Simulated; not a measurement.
# Eu5PrPb2O2, PBE: a self-consistent calculation at fixed positions

Program: an electronic-structure code (development build), plane waves with its own PAW datasets. The cell is a crystal's, with a point defect. It was generated, and needn't be a real material.

## Input

Lengths are in Å, energies in eV and positions fractional. Keys for the starting density, mixing and convergence are left out.

```yaml
crystal:
  lattice:
    - [10.160726, -0.300963, -0.059544]
    - [-0.150482, 5.245174, 0.117101]
    - [-0.029772, 0.117101, 5.397086]
  atoms:
    - { symbol: Eu, position: [0.247894, 0.998399, 0.000522] }
    - { symbol: Eu, position: [0.750942, 0.001042, 0.998921] }
    - { symbol: Pr, position: [0.992982, 0.505616, 0.996476] }
    - { symbol: Eu, position: [0.498298, 0.500706, 0.980787] }
    - { symbol: Eu, position: [0.001447, 0.019254, 0.505509] }
    - { symbol: Eu, position: [0.498866, 0.992224, 0.503022] }
    - { symbol: Pb, position: [0.257211, 0.502383, 0.506769] }
    - { symbol: Pb, position: [0.757971, 0.499832, 0.495377] }
    - { symbol: O, position: [0.003251, 0.996931, 0.002502] }
    - { symbol: O, position: [0.504561, 0.003101, 0.994839] }
kpoints:
  mp_grid: { grid: [2, 4, 4], shift: [0.5, 0.0, 0.5] }
magnetization:
  spin_polarized: false
scf:
  occupations: { method: fermi_dirac }
  lower_state_search: "off"
hamiltonian:
  pseudopotentials: { kind: paw }
  xc: pbe
total_charge: 2
basis:
  ecutwfc: 420
```

## Result

- Free energy: -75711.1837 eV per cell, -7571.1184 eV per atom (its zero depends on the PAW datasets)
- Energy extrapolated to zero smearing: -75708.7483 eV per cell
- Valence electrons: 136
- k-points at the start of the run: 16
- Spin: not polarised

Electrons near each atom are the smooth valence density's integral over a sphere (radii in Å: Eu 1.40, Pr 1.40, Pb 1.40, O 0.95). The spheres may overlap, only waves up to 11 Å⁻¹ are summed, and the values aren't ionic charges.

| Atom | Electrons |
|---|---|
| Eu 1 | 14.64 |
| Eu 2 | 14.65 |
| Pr 3 | 10.29 |
| Eu 4 | 14.62 |
| Eu 5 | 14.62 |
| Eu 6 | 14.61 |
| Pb 7 | 11.98 |
| Pb 8 | 11.98 |
| O 9 | 5.55 |
| O 10 | 5.54 |

Long-wave Fourier components of the smooth valence density, as its integral over the cell times exp(-iG·r), in electrons:

| h k l | d, Å | Re | Im |
|---|---|---|---|
| 1 0 0 | 10.148 | -3.69 | 0.14 |
| 0 0 1 | 5.393 | 11.5 | 2.92 |
| 0 1 0 | 5.235 | 19.6 | -0.38 |
| 2 0 0 | 5.074 | 11.4 | 2.44 |
| 1 0 -1 | 4.781 | -4.51 | 2.00 |
| 1 -1 0 | 4.766 | 3.88 | 1.35 |
| 1 0 1 | 4.744 | -3.21 | -0.96 |
| 1 1 0 | 4.546 | 4.63 | -2.12 |
| 0 1 1 | 3.841 | 10.2 | 0.12 |
| 2 -1 0 | 3.753 | 9.72 | -2.67 |
| 2 0 -1 | 3.713 | 1.34 | -3.54 |
| 2 0 1 | 3.678 | 1.23 | 0.57 |
| 0 1 -1 | 3.677 | 9.93 | 1.91 |
| 1 -1 -1 | 3.652 | 5.14 | -3.42 |

This state isn't known to be the ground state.
